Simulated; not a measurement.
# Ni2O6Mn2, PBE +U: a self-consistent calculation at fixed positions

Program: an electronic-structure code (development build), plane waves with its own PAW datasets. The cell is a known structure type with other elements put in, at an estimated volume. It was generated, and needn't be a real material.

## Input

Lengths are in Å, energies in eV and positions fractional. Keys for the starting density, mixing and convergence are left out.

```yaml
crystal:
  lattice:
    - [0.0, 3.43161633, 3.43161633]
    - [3.43161633, 0.0, 3.43161633]
    - [3.43161633, 3.43161633, 0.0]
  atoms:
    - { symbol: Ni, position: [0.0, 0.0, 0.0], spin: 2.0 }
    - { symbol: O, position: [0.0, 0.0, 0.5] }
    - { symbol: O, position: [0.5, 0.5, 0.0] }
    - { symbol: O, position: [0.5, 0.0, 0.0] }
    - { symbol: O, position: [0.0, 0.5, 0.5] }
    - { symbol: O, position: [0.5, 0.0, 0.5] }
    - { symbol: O, position: [0.0, 0.5, 0.0] }
    - { symbol: Ni, position: [0.5, 0.5, 0.5], spin: -2.0 }
    - { symbol: Mn, position: [0.25, 0.25, 0.25], spin: 4.5 }
    - { symbol: Mn, position: [0.75, 0.75, 0.75], spin: -4.5 }
kpoints:
  mp_grid: { grid: [5, 5, 5], shift: [0.0, 0.0, 0.0] }
magnetization:
  spin_polarized: true
scf:
  occupations: { method: methfessel_paxton, width: 0.0211 }
hamiltonian:
  pseudopotentials: { kind: paw }
  xc: pbe
  hubbard:
    projectors: all-electron-ortho-atomic
    sites:
      - { species: Mn, l: d, u_eff: 2.03 }
      - { species: Ni, l: d, u_eff: 3.42 }
basis:
  ecutwfc: 420
```

## Result

- Free energy: -22865.4770 eV per cell, -2286.5477 eV per atom (its zero depends on the PAW datasets)
- Energy extrapolated to zero smearing: -22865.4770 eV per cell
- Valence electrons: 102
- k-points at the start of the run: 63 (the crystal's symmetry wasn't imposed)
- Spin: collinear
- Total spin moment of the cell: about 0.0 μB

Electrons near each atom are the smooth valence density's integral over a sphere (radii in Å: Ni 1.38, O 0.95, Mn 1.40). The spheres may overlap, only waves up to 11 Å⁻¹ are summed, and the values aren't ionic charges. The spin moments are the program's own, from other spheres that don't overlap.

| Atom | Electrons | Spin moment, μB |
|---|---|---|
| Ni 1 | 16.91 | 1.64 |
| O 2 | 5.94 | 0.03 |
| O 3 | 5.94 | -0.03 |
| O 4 | 5.94 | 0.03 |
| O 5 | 5.94 | -0.03 |
| O 6 | 5.94 | -0.03 |
| O 7 | 5.94 | 0.03 |
| Ni 8 | 16.91 | -1.64 |
| Mn 9 | 18.69 | 2.04 |
| Mn 10 | 18.69 | -2.04 |

Long-wave Fourier components of the smooth valence density, as the integral over the cell of the density times exp(-iG·r), in electrons:

| h k l | d, Å | Re | Im |
|---|---|---|---|
| 0 1 1 | 3.432 | -3.24 | 0.00 |
| 1 0 1 | 3.432 | -3.24 | 0.00 |
| 1 1 0 | 3.432 | -3.24 | 0.00 |
| 0 1 -1 | 2.426 | 34.0 | 0.00 |
| 1 0 -1 | 2.426 | 34.0 | 0.00 |
| 1 1 2 | 2.426 | 33.9 | -0.01 |
| 1 2 1 | 2.426 | 33.9 | -0.01 |
| 1 -1 0 | 2.426 | 34.0 | 0.00 |
| 2 1 1 | 2.426 | 33.9 | -0.01 |
| 0 0 2 | 1.981 | 24.3 | 0.01 |
| 0 2 0 | 1.981 | 24.3 | 0.01 |
| 2 0 0 | 1.981 | 24.3 | 0.01 |
| 2 2 2 | 1.981 | 24.3 | -0.01 |
| 0 2 2 | 1.716 | 45.3 | 0.00 |

This state isn't known to be the ground state.
